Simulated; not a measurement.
# O6W2, BLYP: a self-consistent calculation at fixed positions

Program: an electronic-structure code (development build), plane waves with its own PAW datasets. The cell is strained, with displaced atoms. It was generated, and needn't be a real material.

## Input

Lengths are in Å, energies in eV and positions fractional. Keys for the starting density, mixing and convergence are left out.

```yaml
crystal:
  lattice:
    - [5.65533053, -0.00088825, -0.00108708]
    - [-0.00088825, 5.65383635, 0.00266693]
    - [-0.00073248, 0.00179699, 3.80866148]
  atoms:
    - { symbol: O, position: [0.25333075, 0.25209245, 0.48197104] }
    - { symbol: O, position: [0.74988003, 0.74676371, 0.5142949] }
    - { symbol: W, position: [0.24507203, 0.25057605, 0.92621523] }
    - { symbol: W, position: [0.75435884, 0.75265133, 0.08470938] }
    - { symbol: O, position: [0.99616771, 0.99898965, 0.00526885] }
    - { symbol: O, position: [0.49883875, 0.99878495, 0.0074569] }
    - { symbol: O, position: [0.50068382, 0.50139832, 0.00155298] }
    - { symbol: O, position: [0.00155809, 0.48887858, 0.00677675] }
kpoints:
  mp_grid: { grid: [3, 3, 5], shift: [0.5, 0.5, 0.0] }
magnetization:
  spin_polarized: false
scf:
  occupations: { method: gaussian, width: 0.0735 }
  lower_state_search: "off"
hamiltonian:
  pseudopotentials: { kind: paw }
  xc: blyp
basis:
  ecutwfc: 420
```

## Result

- Free energy: -24236.2337 eV per cell, -3029.5292 eV per atom (its zero depends on the PAW datasets)
- Energy extrapolated to zero smearing: -24236.2337 eV per cell
- Valence electrons: 64
- k-points at the start of the run: 23
- Spin: not polarised

Electrons near each atom are the smooth valence density's integral over a sphere (radii in Å: O 0.95, W 1.40). The spheres may overlap, only waves up to 11 Å⁻¹ are summed, and the values aren't ionic charges.

| Atom | Electrons |
|---|---|
| O 1 | 5.89 |
| O 2 | 5.96 |
| W 3 | 13.19 |
| W 4 | 13.35 |
| O 5 | 5.69 |
| O 6 | 5.65 |
| O 7 | 5.65 |
| O 8 | 5.69 |

Long-wave Fourier components of the smooth valence density, as its integral over the cell times exp(-iG·r), in electrons:

| h k l | d, Å | Re | Im |
|---|---|---|---|
| 1 0 0 | 5.655 | 0.47 | 0.05 |
| 0 1 0 | 5.654 | -0.04 | -0.28 |
| 1 -1 0 | 3.999 | 28.2 | 0.63 |
| 1 1 0 | 3.998 | -28.2 | -0.07 |
| 0 0 1 | 3.809 | 25.5 | -1.32 |
| 0 1 1 | 3.160 | 6.50 | -0.66 |
| 1 0 -1 | 3.160 | -5.78 | -0.11 |
| 1 0 1 | 3.159 | 6.74 | -0.26 |
| 0 1 -1 | 3.157 | -6.00 | -0.24 |
| 2 0 0 | 2.828 | -4.56 | 0.26 |
| 0 2 0 | 2.827 | -4.62 | 0.89 |
| 1 -1 -1 | 2.759 | 2.97 | 1.02 |
| 1 1 1 | 2.758 | -2.58 | 0.49 |
| 1 1 -1 | 2.757 | -3.05 | -0.88 |

This state isn't known to be the ground state.
